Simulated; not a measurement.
# NiS2B2, LDA +U: a self-consistent calculation at fixed positions

Program: an electronic-structure code (development build), plane waves with its own PAW datasets. The cell is a known structure type with other elements put in, then strained and with its atoms displaced. It was generated, and needn't be a real material.

## Input

Lengths are in Å, energies in eV and positions fractional. Keys for the starting density, mixing and convergence are left out.

```yaml
crystal:
  lattice:
    - [-0.028557, 0.004187, 3.322689]
    - [3.802149, -2.466217, 1.62654]
    - [3.878256, 2.539927, -1.690135]
  atoms:
    - { symbol: Ni, position: [0.059588, 0.976127, 0.034534] }
    - { symbol: S, position: [0.457147, 0.749294, 0.731676] }
    - { symbol: S, position: [0.601436, 0.306324, 0.340828] }
    - { symbol: B, position: [0.778412, 0.6694, 0.363372] }
    - { symbol: B, position: [0.2316, 0.274413, 0.654545] }
kpoints:
  mp_grid: { grid: [6, 4, 4], shift: [0.0, 0.5, 0.5] }
magnetization:
  spin_polarized: false
scf:
  occupations: { method: cold, width: 0.0161 }
  lower_state_search: "off"
hamiltonian:
  pseudopotentials: { kind: paw }
  xc: lda
  hubbard: { projectors: atomic, sites: [{ species: Ni, l: d, u_eff: 1.1 }] }
basis:
  ecutwfc: 420
```

## Result

- Free energy: -7806.6303 eV per cell, -1561.3261 eV per atom (its zero depends on the PAW datasets)
- Energy extrapolated to zero smearing: -7806.6303 eV per cell
- Valence electrons: 36
- k-points at the start of the run: 48
- Spin: not polarised

Electrons near each atom are the smooth valence density's integral over a sphere (radii in Å: Ni 1.38, S 1.32, B 1.15). The spheres may overlap, only waves up to 11 Å⁻¹ are summed, and the values aren't ionic charges.

| Atom | Electrons |
|---|---|
| Ni 1 | 17.52 |
| S 2 | 5.13 |
| S 3 | 5.33 |
| B 4 | 2.68 |
| B 5 | 2.68 |

Eigenvalues of the Hubbard occupation matrices (for one spin):

- Ni 1 3d: 0.82 0.89 0.92 0.95 0.96

Long-wave Fourier components of the smooth valence density, as its integral over the cell times exp(-iG·r), in electrons:

| h k l | d, Å | Re | Im |
|---|---|---|---|
| 0 0 1 | 4.233 | 10.2 | -2.58 |
| 0 1 0 | 4.159 | 12.6 | 2.37 |
| 0 1 1 | 3.839 | 12.7 | 1.76 |
| 1 0 -1 | 3.068 | 10.6 | -2.31 |
| 1 1 0 | 3.030 | 13.6 | -4.48 |
| 1 0 0 | 2.772 | 8.63 | -4.13 |
| 1 1 -1 | 2.765 | 10.6 | 0.81 |
| 0 1 -1 | 2.505 | 14.0 | 4.44 |
| 0 1 2 | 2.297 | 11.7 | -4.65 |
| 1 0 -2 | 2.271 | 15.3 | 1.46 |
| 0 2 1 | 2.262 | 12.9 | 0.04 |
| 1 -1 -1 | 2.251 | 13.2 | -2.96 |
| 1 1 1 | 2.244 | 12.1 | -5.68 |
| 1 2 0 | 2.218 | 13.4 | -1.51 |

This state isn't known to be the ground state.
